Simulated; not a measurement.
# FNi, r2SCAN: a self-consistent calculation at fixed positions

Program: an electronic-structure code (development build), plane waves with its own PAW datasets. The system is an isolated atom, molecule or cluster in a periodic box.

## Input

Lengths are in Å, energies in eV and positions fractional. Keys for the starting density, mixing and convergence are left out.

```yaml
crystal:
  lattice:
    - [10.56628, 0.0, 0.0]
    - [0.0, 11.144089, 0.0]
    - [0.0, 0.0, 10.01293]
  atoms:
    - { symbol: F, position: [0.044593, 0.598897, 0.314685] }
    - { symbol: Ni, position: [0.143992, 0.443798, 0.207193] }
kpoints:
  mp_grid: { grid: [1, 1, 1], shift: [0.0, 0.0, 0.0] }
magnetization:
  spin_polarized: false
scf:
  occupations: { method: fermi_dirac }
  lower_state_search: "off"
hamiltonian:
  pseudopotentials: { kind: paw }
  xc: r2scan
basis:
  ecutwfc: 500
```

## Result

- Free energy: -6648.9572 eV per cell, -3324.4786 eV per atom (its zero depends on the PAW datasets)
- Energy extrapolated to zero smearing: -6648.8014 eV per cell
- Valence electrons: 25
- k-points at the start of the run: 1
- Spin: not polarised

Electrons near each atom are the smooth valence density's integral over a sphere (radii in Å: F 0.96, Ni 1.38). The spheres may overlap, only waves up to 11 Å⁻¹ are summed, and the values aren't ionic charges.

| Atom | Electrons |
|---|---|
| F 1 | 6.57 |
| Ni 2 | 16.71 |

Long-wave Fourier components of the smooth valence density, as its integral over the cell times exp(-iG·r), in electrons:

| h k l | d, Å | Re | Im |
|---|---|---|---|
| 0 1 0 | 11.144 | -22.0 | -1.59 |
| 1 0 0 | 10.566 | 17.6 | -15.4 |
| 0 0 1 | 10.013 | 1.60 | -23.1 |
| 1 1 0 | 7.668 | -18.7 | 14.4 |
| 1 -1 0 | 7.668 | -12.0 | 13.5 |
| 0 1 1 | 7.448 | -3.55 | 17.3 |
| 0 1 -1 | 7.448 | -0.13 | -23.6 |
| 1 0 1 | 7.268 | -14.4 | -18.9 |
| 1 0 -1 | 7.268 | 14.4 | 13.6 |
| 1 1 1 | 6.088 | 11.3 | 17.5 |
| 1 1 -1 | 6.088 | -15.2 | -17.2 |
| 1 -1 1 | 6.088 | 14.1 | 15.9 |
| 1 -1 -1 | 6.088 | -11.6 | -5.92 |
| 0 2 0 | 5.572 | 14.5 | 3.93 |

This state isn't known to be the ground state.
